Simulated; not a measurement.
# Se4Cr2, a composed functional: a self-consistent calculation at fixed positions

Program: an electronic-structure code (development build), plane waves with its own PAW datasets. The cell is a known structure type with other elements put in, at an estimated volume. It was generated, and needn't be a real material.

## Input

Lengths are in Å, energies in eV and positions fractional. Keys for the starting density, mixing and convergence are left out.

```yaml
crystal:
  lattice:
    - [0.0, 5.60735436, 0.0]
    - [5.60735436, 0.0, 0.0]
    - [2.80367718, 2.80367718, -4.67774053]
  atoms:
    - { symbol: Se, position: [0.375, 0.3637, 0.75] }
    - { symbol: Se, position: [0.6363, 0.125, 0.25] }
    - { symbol: Se, position: [0.875, 0.8863, 0.75] }
    - { symbol: Se, position: [0.1137, 0.625, 0.25] }
    - { symbol: Cr, position: [0.0, 0.0, 0.0] }
    - { symbol: Cr, position: [0.75, 0.25, 0.5] }
kpoints:
  mp_grid: { grid: [4, 4, 4], shift: [0.0, 0.0, 0.5] }
magnetization:
  spin_polarized: false
scf:
  occupations: { method: fermi_dirac, width: 0.0153 }
  lower_state_search: "off"
hamiltonian:
  pseudopotentials: { kind: paw }
  xc: { exchange: r2scan, correlation: pbesol }
basis:
  ecutwfc: 500
```

## Result

- Free energy: -28709.2166 eV per cell, -4784.8694 eV per atom (its zero depends on the PAW datasets)
- Energy extrapolated to zero smearing: -28709.2150 eV per cell
- Valence electrons: 92
- k-points at the start of the run: 11
- Spin: not polarised

Electrons near each atom are the smooth valence density's integral over a sphere (radii in Å: Se 1.40, Cr 1.40). The spheres may overlap, only waves up to 11 Å⁻¹ are summed, and the values aren't ionic charges.

| Atom | Electrons |
|---|---|
| Se 1 | 15.19 |
| Se 2 | 15.19 |
| Se 3 | 15.19 |
| Se 4 | 15.19 |
| Cr 5 | 13.76 |
| Cr 6 | 13.76 |

Long-wave Fourier components of the smooth valence density, as its integral over the cell times exp(-iG·r), in electrons:

| h k l | d, Å | Re | Im |
|---|---|---|---|
| 0 1 0 | 4.810 | 13.0 | -13.0 |
| 0 1 1 | 4.810 | 13.0 | 13.0 |
| 1 0 0 | 4.810 | 13.0 | 13.0 |
| 1 0 1 | 4.810 | 13.0 | -13.0 |
| 1 1 0 | 3.025 | 18.8 | 43.7 |
| 1 1 2 | 3.025 | 18.8 | -43.7 |
| 1 -1 1 | 3.025 | 18.8 | 43.7 |
| 1 -1 -1 | 3.025 | 18.8 | -43.7 |
| 0 2 1 | 2.804 | -23.5 | 0.00 |
| 2 0 1 | 2.804 | -23.5 | 0.00 |
| 0 1 2 | 2.725 | 7.71 | -7.71 |
| 0 1 -1 | 2.725 | 7.71 | 7.71 |
| 1 0 2 | 2.725 | 7.71 | 7.71 |
| 1 0 -1 | 2.725 | 7.71 | -7.71 |

This state isn't known to be the ground state.
